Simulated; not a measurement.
# Se8Cu4Ce4, PBE: a self-consistent calculation at fixed positions

Program: an electronic-structure code (development build), plane waves with its own PAW datasets. The cell is disordered. It was generated, and needn't be a real material.

## Input

Lengths are in Å, energies in eV and positions fractional. Keys for the starting density, mixing and convergence are left out.

```yaml
crystal:
  lattice:
    - [9.052064, -0.370915, -0.110994]
    - [-0.523589, 8.178361, -0.257172]
    - [-0.911896, -0.355074, 5.547089]
  atoms:
    - { symbol: Se, position: [0.3043, 0.95195, 0.625855] }
    - { symbol: Se, position: [0.999837, 0.349453, 0.437446] }
    - { symbol: Se, position: [0.679057, 0.253711, 0.459146] }
    - { symbol: Se, position: [0.166134, 0.477519, 0.844568] }
    - { symbol: Se, position: [0.03012, 0.592569, 0.178317] }
    - { symbol: Se, position: [0.284751, 0.755521, 0.207046] }
    - { symbol: Se, position: [0.057729, 0.02884, 0.426711] }
    - { symbol: Se, position: [0.479206, 0.728806, 0.706679] }
    - { symbol: Cu, position: [0.067457, 0.735789, 0.637352] }
    - { symbol: Cu, position: [0.630885, 0.476125, 0.786549] }
    - { symbol: Cu, position: [0.300373, 0.053758, 0.100069] }
    - { symbol: Cu, position: [0.53486, 0.949299, 0.394112] }
    - { symbol: Ce, position: [0.728865, 0.670096, 0.301474] }
    - { symbol: Ce, position: [0.372701, 0.418525, 0.325206] }
    - { symbol: Ce, position: [0.965506, 0.054721, 0.902627] }
    - { symbol: Ce, position: [0.601972, 0.113724, 0.928723] }
kpoints:
  mp_grid: { grid: [2, 3, 3], shift: [0.0, 0.0, 0.0] }
magnetization:
  spin_polarized: false
scf:
  occupations: { method: fermi_dirac }
  lower_state_search: "off"
hamiltonian:
  pseudopotentials: { kind: paw }
  xc: pbe
basis:
  ecutwfc: 420
```

## Result

- Free energy: -96557.3697 eV per cell, -6034.8356 eV per atom (its zero depends on the PAW datasets)
- Energy extrapolated to zero smearing: -96556.7259 eV per cell
- Valence electrons: 252
- k-points at the start of the run: 10
- Spin: not polarised

Electrons near each atom are the smooth valence density's integral over a sphere (radii in Å: Se 1.40, Cu 1.40, Ce 1.40). The spheres may overlap, only waves up to 11 Å⁻¹ are summed, and the values aren't ionic charges.

| Atom | Electrons |
|---|---|
| Se 1 | 15.12 |
| Se 2 | 14.90 |
| Se 3 | 14.99 |
| Se 4 | 14.96 |
| Se 5 | 15.01 |
| Se 6 | 15.04 |
| Se 7 | 15.05 |
| Se 8 | 14.97 |
| Cu 9 | 18.28 |
| Cu 10 | 18.31 |
| Cu 11 | 18.38 |
| Cu 12 | 18.44 |
| Ce 13 | 9.24 |
| Ce 14 | 9.29 |
| Ce 15 | 9.30 |
| Ce 16 | 9.34 |

Long-wave Fourier components of the smooth valence density, as its integral over the cell times exp(-iG·r), in electrons:

| h k l | d, Å | Re | Im |
|---|---|---|---|
| 1 0 0 | 8.861 | -4.36 | -34.9 |
| 0 1 0 | 8.111 | 9.45 | 19.5 |
| 1 -1 0 | 6.379 | -46.2 | -19.3 |
| 1 1 0 | 5.653 | 8.06 | -22.6 |
| 0 0 1 | 5.520 | -33.7 | -4.20 |
| 1 0 -1 | 5.121 | 5.18 | -4.64 |
| 0 1 -1 | 4.800 | -5.22 | 14.3 |
| 2 0 0 | 4.431 | 24.1 | -42.9 |
| 1 1 -1 | 4.382 | -12.1 | -13.6 |
| 0 1 1 | 4.359 | -19.4 | -20.4 |
| 1 0 1 | 4.345 | -11.3 | -19.8 |
| 1 -1 -1 | 4.280 | 11.7 | -17.4 |
| 2 -1 0 | 4.102 | 4.42 | 14.4 |
| 1 -1 1 | 4.076 | 14.6 | 9.06 |

This state isn't known to be the ground state.
